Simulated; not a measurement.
# B2N2, r2SCAN: a self-consistent calculation at fixed positions

Program: an electronic-structure code (development build), plane waves with its own PAW datasets. The cell matches entry 1010602 of the Crystallography Open Database, at 1.007 times its volume per atom.

## Input

Lengths are in Å, energies in eV and positions fractional. Keys for the starting density, mixing and convergence are left out.

```yaml
crystal:
  lattice:
    - [1.258081, 2.179057, 0.0]
    - [-1.258081, 2.179057, 0.0]
    - [0.0, 0.0, 6.706425]
  atoms:
    - { symbol: B, position: [0.0, 0.0, 0.5] }
    - { symbol: B, position: [0.3333, 0.3334, 0.0] }
    - { symbol: "N", position: [0.0, 0.0, 0.0] }
    - { symbol: "N", position: [0.6667, 0.6666, 0.5] }
kpoints:
  mp_grid: { grid: [8, 8, 3], shift: [0.0, 0.0, 0.0] }
magnetization:
  spin_polarized: false
scf:
  occupations: { method: fermi_dirac }
  lower_state_search: "off"
hamiltonian:
  pseudopotentials: { kind: paw }
  xc: r2scan
basis:
  ecutwfc: 500
```

## Result

- Free energy: -1088.2393 eV per cell, -272.0598 eV per atom (its zero depends on the PAW datasets)
- Energy extrapolated to zero smearing: -1088.2393 eV per cell
- Valence electrons: 16
- k-points at the start of the run: 42
- Spin: not polarised

Electrons near each atom are the smooth valence density's integral over a sphere (radii in Å: B 1.15, N 1.02). The spheres may overlap, only waves up to 11 Å⁻¹ are summed, and the values aren't ionic charges.

| Atom | Electrons |
|---|---|
| B 1 | 4.42 |
| B 2 | 4.42 |
| N 3 | 5.53 |
| N 4 | 5.54 |

Long-wave Fourier components of the smooth valence density, as its integral over the cell times exp(-iG·r), in electrons:

| h k l | d, Å | Re | Im |
|---|---|---|---|
| 0 0 2 | 3.353 | 10.4 | 0.00 |
| 0 1 0 | 2.179 | 1.57 | 1.66 |
| 1 0 0 | 2.179 | 1.57 | 1.66 |
| 1 1 0 | 2.179 | 1.57 | -1.66 |
| 0 1 1 | 2.072 | 2.67 | -2.49 |
| 0 1 -1 | 2.072 | 2.67 | -2.49 |
| 1 0 1 | 2.072 | 2.67 | -2.49 |
| 1 0 -1 | 2.072 | 2.67 | -2.49 |
| 1 1 1 | 2.072 | 2.67 | 2.49 |
| 1 1 -1 | 2.072 | 2.67 | 2.49 |
| 0 1 2 | 1.827 | 1.11 | 1.24 |
| 0 1 -2 | 1.827 | 1.11 | 1.24 |
| 1 0 2 | 1.827 | 1.11 | 1.24 |
| 1 0 -2 | 1.827 | 1.11 | 1.24 |

This state isn't known to be the ground state.
